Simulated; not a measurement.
# Ti4As4Te4, r2SCAN: a self-consistent calculation at fixed positions

Program: an electronic-structure code (development build), plane waves with its own PAW datasets. The cell is strained, with displaced atoms. It was generated, and needn't be a real material.

## Input

Lengths are in Å, energies in eV and positions fractional. Keys for the starting density, mixing and convergence are left out.

```yaml
crystal:
  lattice:
    - [-0.067987, 5.3258, 0.00743]
    - [7.290332, -0.092556, -0.037778]
    - [1.822408, 2.630706, -6.503574]
  atoms:
    - { symbol: Ti, position: [0.162684, 0.272382, 0.769476] }
    - { symbol: Ti, position: [0.068302, 0.787035, 0.775944] }
    - { symbol: Ti, position: [0.835436, 0.169382, 0.260738] }
    - { symbol: Ti, position: [0.877762, 0.661446, 0.203163] }
    - { symbol: As, position: [0.267109, 0.00627, 0.950586] }
    - { symbol: As, position: [0.269629, 0.513198, 0.977106] }
    - { symbol: As, position: [0.793271, 0.987816, 0.041981] }
    - { symbol: As, position: [0.714917, 0.491593, 0.003214] }
    - { symbol: Te, position: [0.274992, 0.115009, 0.426479] }
    - { symbol: Te, position: [0.289738, 0.627843, 0.466279] }
    - { symbol: Te, position: [0.778067, 0.353983, 0.518623] }
    - { symbol: Te, position: [0.684723, 0.841648, 0.583926] }
kpoints:
  mp_grid: { grid: [4, 3, 3], shift: [0.0, 0.0, 0.0] }
magnetization:
  spin_polarized: false
scf:
  occupations: { method: fermi_dirac }
  lower_state_search: "off"
hamiltonian:
  pseudopotentials: { kind: paw }
  xc: r2scan
basis:
  ecutwfc: 500
```

## Result

- Free energy: -57460.6634 eV per cell, -4788.3886 eV per atom (its zero depends on the PAW datasets)
- Energy extrapolated to zero smearing: -57460.5858 eV per cell
- Valence electrons: 172
- k-points at the start of the run: 19
- Spin: not polarised

Electrons near each atom are the smooth valence density's integral over a sphere (radii in Å: Ti 1.40, As 1.40, Te 1.40). The spheres may overlap, only waves up to 11 Å⁻¹ are summed, and the values aren't ionic charges.

| Atom | Electrons |
|---|---|
| Ti 1 | 10.97 |
| Ti 2 | 11.00 |
| Ti 3 | 11.05 |
| Ti 4 | 11.00 |
| As 5 | 14.35 |
| As 6 | 14.19 |
| As 7 | 14.43 |
| As 8 | 14.22 |
| Te 9 | 14.22 |
| Te 10 | 14.20 |
| Te 11 | 14.29 |
| Te 12 | 14.18 |

Long-wave Fourier components of the smooth valence density, as its integral over the cell times exp(-iG·r), in electrons:

| h k l | d, Å | Re | Im |
|---|---|---|---|
| 0 1 0 | 6.999 | 0.41 | 1.93 |
| 0 0 1 | 6.498 | 6.23 | 2.03 |
| 0 1 1 | 5.606 | -7.20 | 4.03 |
| 1 0 0 | 4.931 | 15.4 | 1.44 |
| 1 0 1 | 4.923 | 28.9 | 0.11 |
| 1 -1 0 | 4.298 | 4.42 | -0.23 |
| 0 1 -1 | 4.212 | 5.05 | 3.12 |
| 1 1 1 | 4.195 | 4.20 | 2.27 |
| 1 -1 1 | 3.876 | 12.3 | -1.12 |
| 1 1 0 | 3.808 | 1.27 | -2.68 |
| 0 2 1 | 3.518 | 13.8 | -7.83 |
| 0 2 0 | 3.499 | 14.7 | -9.41 |
| 1 0 -1 | 3.365 | -10.4 | 0.24 |
| 1 0 2 | 3.356 | 17.5 | -2.71 |

This state isn't known to be the ground state.
